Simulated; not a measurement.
# Ag2Y4Ga2S8, a composed functional: a self-consistent calculation at fixed positions

Program: an electronic-structure code (development build), plane waves with its own PAW datasets. The cell is a known structure type with other elements put in, then strained and with its atoms displaced. It was generated, and needn't be a real material.

## Input

Lengths are in Å, energies in eV and positions fractional. Keys for the starting density, mixing and convergence are left out.

```yaml
crystal:
  lattice:
    - [8.442968, -0.087994, -0.241998]
    - [-0.07502, 7.159914, 0.080837]
    - [-0.196268, 0.0769, 6.863954]
  atoms:
    - { symbol: Ag, position: [0.970311, 0.358108, 0.461658] }
    - { symbol: Ag, position: [0.504552, 0.64236, 0.015168] }
    - { symbol: "Y", position: [0.24267, 0.805574, 0.536246] }
    - { symbol: "Y", position: [0.233867, 0.184683, 0.981107] }
    - { symbol: "Y", position: [0.78255, 0.815994, 0.518003] }
    - { symbol: "Y", position: [0.760182, 0.170687, 0.056235] }
    - { symbol: Ga, position: [0.513915, 0.315057, 0.500544] }
    - { symbol: Ga, position: [0.987138, 0.647238, 0.987764] }
    - { symbol: S, position: [0.251619, 0.169475, 0.411327] }
    - { symbol: S, position: [0.178352, 0.834326, 0.900118] }
    - { symbol: S, position: [0.734107, 0.212922, 0.374171] }
    - { symbol: S, position: [0.772654, 0.825385, 0.912736] }
    - { symbol: S, position: [0.032147, 0.674453, 0.347552] }
    - { symbol: S, position: [0.483696, 0.337161, 0.86135] }
    - { symbol: S, position: [0.502514, 0.655229, 0.371306] }
    - { symbol: S, position: [0.971948, 0.342024, 0.940689] }
kpoints:
  mp_grid: { grid: [2, 3, 3], shift: [0.0, 0.5, 0.5] }
magnetization:
  spin_polarized: false
scf:
  occupations: { method: fermi_dirac }
  lower_state_search: "off"
hamiltonian:
  pseudopotentials: { kind: paw }
  xc: { exchange: { b88: 0.24, rpw86: 0.76 }, correlation: lda }
basis:
  ecutwfc: 420
```

## Result

- Free energy: -46211.7636 eV per cell, -2888.2352 eV per atom (its zero depends on the PAW datasets)
- Energy extrapolated to zero smearing: -46211.6715 eV per cell
- Valence electrons: 156
- k-points at the start of the run: 10
- Spin: not polarised

Electrons near each atom are the smooth valence density's integral over a sphere (radii in Å: Ag 1.40, Y 1.40, Ga 1.40, S 1.32). The spheres may overlap, only waves up to 11 Å⁻¹ are summed, and the values aren't ionic charges.

| Atom | Electrons |
|---|---|
| Ag 1 | 18.14 |
| Ag 2 | 18.04 |
| Y 3 | 9.03 |
| Y 4 | 8.95 |
| Y 5 | 8.82 |
| Y 6 | 9.30 |
| Ga 7 | 12.08 |
| Ga 8 | 12.46 |
| S 9 | 5.36 |
| S 10 | 5.57 |
| S 11 | 5.79 |
| S 12 | 5.49 |
| S 13 | 5.63 |
| S 14 | 5.49 |
| S 15 | 5.43 |
| S 16 | 5.71 |

Long-wave Fourier components of the smooth valence density, as its integral over the cell times exp(-iG·r), in electrons:

| h k l | d, Å | Re | Im |
|---|---|---|---|
| 1 0 0 | 8.431 | 6.04 | 5.53 |
| 0 1 0 | 7.157 | -21.0 | -1.24 |
| 0 0 1 | 6.854 | 2.29 | -6.74 |
| 1 -1 0 | 5.511 | -2.36 | -0.84 |
| 1 0 -1 | 5.473 | -11.6 | 1.03 |
| 1 1 0 | 5.404 | 4.38 | -5.45 |
| 1 0 1 | 5.176 | -0.23 | -2.26 |
| 0 1 1 | 5.005 | -7.16 | 21.9 |
| 0 1 -1 | 4.898 | 4.33 | 13.4 |
| 1 -1 -1 | 4.412 | 4.80 | -0.90 |
| 1 1 -1 | 4.286 | 8.30 | 0.19 |
| 2 0 0 | 4.216 | 23.6 | 3.91 |
| 1 1 1 | 4.203 | -2.55 | -3.66 |
| 1 -1 1 | 4.186 | 20.9 | 12.3 |

This state isn't known to be the ground state.
